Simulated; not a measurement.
# Ag4O4Rb4, PBE: a self-consistent calculation at fixed positions

Program: an electronic-structure code (development build), plane waves with its own PAW datasets. The cell is strained, with displaced atoms. It was generated, and needn't be a real material.

## Input

Lengths are in Å, energies in eV and positions fractional. Keys for the starting density, mixing and convergence are left out.

```yaml
crystal:
  lattice:
    - [0.007222, -0.011299, 5.684979]
    - [4.996046, -5.065372, 2.858862]
    - [4.903953, 4.980502, -2.846094]
  atoms:
    - { symbol: Ag, position: [0.158479, 0.999305, 0.293126] }
    - { symbol: Ag, position: [0.137611, 0.697125, 0.995363] }
    - { symbol: Ag, position: [0.835633, 0.008499, 0.701269] }
    - { symbol: Ag, position: [0.857964, 0.296367, 0.019822] }
    - { symbol: O, position: [0.004333, 0.296248, 0.297825] }
    - { symbol: O, position: [0.285516, 0.702915, 0.293066] }
    - { symbol: O, position: [0.994904, 0.700916, 0.705155] }
    - { symbol: O, position: [0.707378, 0.288662, 0.70436] }
    - { symbol: Rb, position: [0.188226, 0.320276, 0.686487] }
    - { symbol: Rb, position: [0.502387, 0.315647, 0.324583] }
    - { symbol: Rb, position: [0.80575, 0.684105, 0.314223] }
    - { symbol: Rb, position: [0.485521, 0.674055, 0.672098] }
kpoints:
  mp_grid: { grid: [4, 3, 3], shift: [0.5, 0.0, 0.5] }
magnetization:
  spin_polarized: false
scf:
  occupations: { method: fermi_dirac }
  lower_state_search: "off"
hamiltonian:
  pseudopotentials: { kind: paw }
  xc: pbe
basis:
  ecutwfc: 420
```

## Result

- Free energy: -45700.1864 eV per cell, -3808.3489 eV per atom (its zero depends on the PAW datasets)
- Energy extrapolated to zero smearing: -45700.1863 eV per cell
- Valence electrons: 136
- k-points at the start of the run: 18
- Spin: not polarised

Electrons near each atom are the smooth valence density's integral over a sphere (radii in Å: Ag 1.40, O 0.95, Rb 1.40). The spheres may overlap, only waves up to 11 Å⁻¹ are summed, and the values aren't ionic charges.

| Atom | Electrons |
|---|---|
| Ag 1 | 18.12 |
| Ag 2 | 18.20 |
| Ag 3 | 18.16 |
| Ag 4 | 18.23 |
| O 5 | 5.62 |
| O 6 | 5.58 |
| O 7 | 5.58 |
| O 8 | 5.59 |
| Rb 9 | 7.51 |
| Rb 10 | 7.51 |
| Rb 11 | 7.51 |
| Rb 12 | 7.51 |

Long-wave Fourier components of the smooth valence density, as the integral over the cell of the density times exp(-iG·r), in electrons:

| h k l | d, Å | Re | Im |
|---|---|---|---|
| 0 1 0 | 7.107 | 4.78 | -1.29 |
| 0 0 1 | 6.987 | 5.34 | -1.86 |
| 0 1 -1 | 5.017 | -11.8 | 0.33 |
| 1 1 -1 | 4.955 | 40.7 | 0.47 |
| 0 1 1 | 4.949 | -13.5 | 0.24 |
| 1 0 0 | 4.938 | 37.8 | 0.17 |
| 1 1 0 | 4.935 | 35.9 | 1.38 |
| 1 0 -1 | 4.925 | 40.7 | 1.14 |
| 0 2 0 | 3.554 | -24.5 | -3.15 |
| 1 2 -1 | 3.539 | -9.68 | -3.82 |
| 1 -1 0 | 3.523 | -12.2 | 1.07 |
| 1 2 0 | 3.520 | -11.1 | -1.79 |
| 1 -1 -1 | 3.507 | -7.80 | -0.50 |
| 1 1 -2 | 3.505 | -7.06 | 3.37 |

This state isn't known to be the ground state.
